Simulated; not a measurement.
# Pt2H2As2S4, BLYP: a self-consistent calculation at fixed positions

Program: an electronic-structure code (development build), plane waves with its own PAW datasets. The cell is a known structure type with other elements put in, then strained and with its atoms displaced. It was generated, and needn't be a real material.

## Input

Lengths are in Å, energies in eV and positions fractional. Keys for the starting density, mixing and convergence are left out.

```yaml
crystal:
  lattice:
    - [-5.748446, 0.018238, 0.181025]
    - [-0.116187, 0.046552, 3.679382]
    - [-0.082833, 7.732116, 1.938074]
  atoms:
    - { symbol: Pt, position: [0.729254, 0.970634, 0.320005] }
    - { symbol: Pt, position: [0.226361, 0.267335, 0.638077] }
    - { symbol: H, position: [0.741104, 0.559995, 0.885004] }
    - { symbol: H, position: [0.23629, 0.490899, 0.10624] }
    - { symbol: As, position: [0.124651, 0.812182, 0.455279] }
    - { symbol: As, position: [0.637543, 0.322968, 0.548831] }
    - { symbol: S, position: [0.32109, 0.690148, 0.823652] }
    - { symbol: S, position: [0.830531, 0.434852, 0.174488] }
    - { symbol: S, position: [0.352907, 0.01221, 0.212122] }
    - { symbol: S, position: [0.811633, 0.170514, 0.742666] }
kpoints:
  mp_grid: { grid: [3, 5, 3], shift: [0.0, 0.5, 0.5] }
magnetization:
  spin_polarized: false
scf:
  occupations: { method: fermi_dirac }
  lower_state_search: "off"
hamiltonian:
  pseudopotentials: { kind: paw }
  xc: blyp
basis:
  ecutwfc: 420
```

## Result

- Free energy: -38483.6336 eV per cell, -3848.3634 eV per atom (its zero depends on the PAW datasets)
- Energy extrapolated to zero smearing: -38483.5951 eV per cell
- Valence electrons: 92
- k-points at the start of the run: 23
- Spin: not polarised

Electrons near each atom are the smooth valence density's integral over a sphere (radii in Å: Pt 1.40, H 0.66, As 1.40, S 1.32). The spheres may overlap, only waves up to 11 Å⁻¹ are summed, and the values aren't ionic charges.

| Atom | Electrons |
|---|---|
| Pt 1 | 17.68 |
| Pt 2 | 17.40 |
| H 3 | 0.46 |
| H 4 | 0.47 |
| As 5 | 14.53 |
| As 6 | 14.97 |
| S 7 | 5.36 |
| S 8 | 6.02 |
| S 9 | 5.38 |
| S 10 | 5.99 |

Long-wave Fourier components of the smooth valence density, as its integral over the cell times exp(-iG·r), in electrons:

| h k l | d, Å | Re | Im |
|---|---|---|---|
| 0 0 1 | 7.707 | -37.1 | -1.75 |
| 1 0 0 | 5.740 | 0.24 | 1.20 |
| 1 0 1 | 4.615 | 15.0 | 0.45 |
| 1 0 -1 | 4.592 | -18.7 | 2.60 |
| 0 0 2 | 3.853 | -2.01 | -5.29 |
| 0 1 1 | 3.593 | 9.75 | -6.95 |
| 0 1 0 | 3.553 | 9.27 | -10.9 |
| 1 0 2 | 3.207 | -7.56 | -2.28 |
| 1 0 -2 | 3.192 | 11.1 | -9.22 |
| 1 1 1 | 3.135 | -3.10 | -10.2 |
| 1 1 0 | 3.105 | 7.91 | 11.9 |
| 0 1 2 | 3.024 | -34.6 | 16.6 |
| 1 -1 -1 | 2.963 | -2.76 | 3.48 |
| 0 1 -1 | 2.953 | -18.9 | 19.4 |

This state isn't known to be the ground state.
